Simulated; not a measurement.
# F2Ba2H2, r2SCAN with spin-orbit coupling: a self-consistent calculation at fixed positions

Program: an electronic-structure code (development build), plane waves with its own PAW datasets. The cell is a known structure type with other elements put in, at an estimated volume. It was generated, and needn't be a real material.

## Input

Lengths are in Å, energies in eV and positions fractional. Keys for the starting density, mixing and convergence are left out.

```yaml
crystal:
  lattice:
    - [4.083917, 0.0, 0.0]
    - [0.0, 4.083917, 0.0]
    - [0.0, 0.0, 6.713003]
  atoms:
    - { symbol: F, position: [0.25, 0.25, 0.6578] }
    - { symbol: F, position: [0.75, 0.75, 0.3422] }
    - { symbol: Ba, position: [0.25, 0.25, 0.1767] }
    - { symbol: Ba, position: [0.75, 0.75, 0.8233] }
    - { symbol: H, position: [0.75, 0.25, 0.0] }
    - { symbol: H, position: [0.25, 0.75, 0.0] }
kpoints:
  mp_grid: { grid: [5, 5, 3], shift: [0.5, 0.5, 0.0] }
magnetization:
  noncollinear: true
  spin_orbit: true
scf:
  occupations: { method: fermi_dirac }
hamiltonian:
  pseudopotentials: { kind: paw_fr }
  xc: r2scan
basis:
  ecutwfc: 500
```

## Result

- Free energy: -13559.9203 eV per cell, -2259.9867 eV per atom (its zero depends on the PAW datasets)
- Energy extrapolated to zero smearing: -13559.9203 eV per cell
- Valence electrons: 36
- k-points at the start of the run: 12
- Spin: spinor wavefunctions, with every site's spin moment under 0.01 μB

Electrons near each atom are the smooth valence density's integral over a sphere (radii in Å: F 0.96, Ba 1.40, H 0.66). The spheres may overlap, only waves up to 11 Å⁻¹ are summed, and the values aren't ionic charges.

| Atom | Electrons |
|---|---|
| F 1 | 6.66 |
| F 2 | 6.66 |
| Ba 3 | 7.39 |
| Ba 4 | 7.39 |
| H 5 | 0.75 |
| H 6 | 0.75 |

Long-wave Fourier components of the smooth valence density, as its integral over the cell times exp(-iG·r), in electrons:

| h k l | d, Å | Re | Im |
|---|---|---|---|
| 0 0 1 | 6.713 | 1.42 | 0.00 |
| 0 1 1 | 3.489 | 2.17 | 0.00 |
| 0 1 -1 | 3.489 | -2.17 | 0.00 |
| 1 0 1 | 3.489 | 2.17 | 0.00 |
| 1 0 -1 | 3.489 | -2.17 | 0.00 |
| 0 0 2 | 3.357 | -7.85 | 0.00 |
| 1 1 0 | 2.888 | -15.6 | 0.00 |
| 1 -1 0 | 2.888 | 15.6 | 0.00 |
| 1 1 1 | 2.653 | 4.88 | 0.00 |
| 1 1 -1 | 2.653 | 4.88 | 0.00 |
| 1 -1 1 | 2.653 | -4.88 | 0.00 |
| 1 -1 -1 | 2.653 | -4.88 | 0.00 |
| 0 1 2 | 2.593 | -13.4 | 0.00 |
| 0 1 -2 | 2.593 | 13.4 | 0.00 |

This state isn't known to be the ground state.
